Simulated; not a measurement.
# O16B8Li8Cl, LDA: a self-consistent calculation at fixed positions

Program: an electronic-structure code (development build), plane waves with its own PAW datasets. The cell is a crystal's, with a point defect. It was generated, and needn't be a real material.

## Input

Lengths are in Å, energies in eV and positions fractional. Keys for the starting density, mixing and convergence are left out.

```yaml
crystal:
  lattice:
    - [6.066267, 0.000369, 0.000416]
    - [0.000549, 8.969677, 0.019685]
    - [-2.844328, 0.013045, 5.984774]
  atoms:
    - { symbol: O, position: [0.084635, 0.160831, 0.271456] }
    - { symbol: O, position: [0.087466, 0.676248, 0.279492] }
    - { symbol: O, position: [0.893961, 0.44477, 0.221047] }
    - { symbol: O, position: [0.878868, 0.933895, 0.26139] }
    - { symbol: O, position: [0.919596, 0.334805, 0.736671] }
    - { symbol: O, position: [0.927036, 0.817533, 0.732291] }
    - { symbol: O, position: [0.084512, 0.066754, 0.739162] }
    - { symbol: O, position: [0.083908, 0.577157, 0.755298] }
    - { symbol: B, position: [0.14867, 0.336191, 0.285109] }
    - { symbol: B, position: [0.137522, 0.819725, 0.300873] }
    - { symbol: B, position: [0.879153, 0.0985, 0.229503] }
    - { symbol: B, position: [0.872542, 0.600957, 0.210002] }
    - { symbol: B, position: [0.895712, 0.167829, 0.731734] }
    - { symbol: B, position: [0.864367, 0.659366, 0.726288] }
    - { symbol: B, position: [0.108389, 0.4076, 0.770701] }
    - { symbol: B, position: [0.132645, 0.90425, 0.762071] }
    - { symbol: O, position: [0.354399, 0.383784, 0.301701] }
    - { symbol: O, position: [0.368916, 0.877758, 0.339968] }
    - { symbol: O, position: [0.640529, 0.130325, 0.185626] }
    - { symbol: O, position: [0.624824, 0.648543, 0.18027] }
    - { symbol: O, position: [0.665353, 0.109657, 0.682744] }
    - { symbol: O, position: [0.638298, 0.607218, 0.684759] }
    - { symbol: O, position: [0.32805, 0.354926, 0.819525] }
    - { symbol: O, position: [0.351833, 0.853014, 0.819176] }
    - { symbol: Li, position: [0.441175, 0.105184, 0.34879] }
    - { symbol: Li, position: [0.440501, 0.61381, 0.356551] }
    - { symbol: Li, position: [0.548577, 0.342186, 0.141858] }
    - { symbol: Li, position: [0.524113, 0.856347, 0.1444] }
    - { symbol: Li, position: [0.590778, 0.400839, 0.664167] }
    - { symbol: Li, position: [0.585695, 0.894456, 0.651181] }
    - { symbol: Li, position: [0.435116, 0.152497, 0.84809] }
    - { symbol: Li, position: [0.425257, 0.635106, 0.845281] }
    - { symbol: Cl, position: [0.948895, 0.980013, 0.986268] }
kpoints:
  mp_grid: { grid: [4, 2, 3], shift: [0.0, 0.5, 0.5] }
magnetization:
  spin_polarized: false
scf:
  occupations: { method: fermi_dirac }
  lower_state_search: "off"
hamiltonian:
  pseudopotentials: { kind: paw }
  xc: lda
total_charge: 1
basis:
  ecutwfc: 420
```

## Result

- Free energy: -12769.5916 eV per cell, -386.9573 eV per atom (its zero depends on the PAW datasets)
- Energy extrapolated to zero smearing: -12769.5673 eV per cell
- Valence electrons: 150
- k-points at the start of the run: 12
- Spin: not polarised

Electrons near each atom are the smooth valence density's integral over a sphere (radii in Å: O 0.95, B 1.15, Li 1.40, Cl 1.28). The spheres may overlap, only waves up to 11 Å⁻¹ are summed, and the values aren't ionic charges.

| Atom | Electrons |
|---|---|
| O 1 | 5.96 |
| O 2 | 6.07 |
| O 3 | 5.77 |
| O 4 | 5.66 |
| O 5 | 6.05 |
| O 6 | 5.95 |
| O 7 | 5.88 |
| O 8 | 5.85 |
| B 9 | 4.11 |
| B 10 | 4.46 |
| B 11 | 5.43 |
| B 12 | 4.78 |
| B 13 | 4.52 |
| B 14 | 4.68 |
| B 15 | 5.66 |
| B 16 | 5.16 |
| O 17 | 5.88 |
| O 18 | 5.79 |
| O 19 | 5.83 |
| O 20 | 5.71 |
| O 21 | 5.79 |
| O 22 | 5.84 |
| O 23 | 5.88 |
| O 24 | 5.88 |
| Li 25 | 3.30 |
| Li 26 | 3.34 |
| Li 27 | 3.48 |
| Li 28 | 3.64 |
| Li 29 | 3.35 |
| Li 30 | 3.48 |
| Li 31 | 3.30 |
| Li 32 | 3.44 |
| Cl 33 | 6.31 |

Long-wave Fourier components of the smooth valence density, as its integral over the cell times exp(-iG·r), in electrons:

| h k l | d, Å | Re | Im |
|---|---|---|---|
| 0 1 0 | 8.970 | 6.07 | 2.72 |
| 0 0 1 | 5.985 | 3.11 | 1.40 |
| 1 0 0 | 5.479 | 9.09 | 1.76 |
| 1 0 -1 | 5.341 | 1.51 | -3.18 |
| 0 1 1 | 4.989 | 2.43 | -2.18 |
| 0 1 -1 | 4.968 | 2.28 | -0.20 |
| 1 1 0 | 4.680 | 4.26 | 1.87 |
| 1 -1 0 | 4.672 | 4.01 | 3.12 |
| 1 -1 -1 | 4.593 | 3.37 | 0.93 |
| 1 1 -1 | 4.585 | 1.28 | 0.97 |
| 0 2 0 | 4.485 | 4.24 | -0.63 |
| 0 2 1 | 3.597 | -1.31 | 2.01 |
| 0 2 -1 | 3.581 | 3.80 | 1.48 |
| 1 2 0 | 3.474 | 21.0 | 5.12 |

This state isn't known to be the ground state.
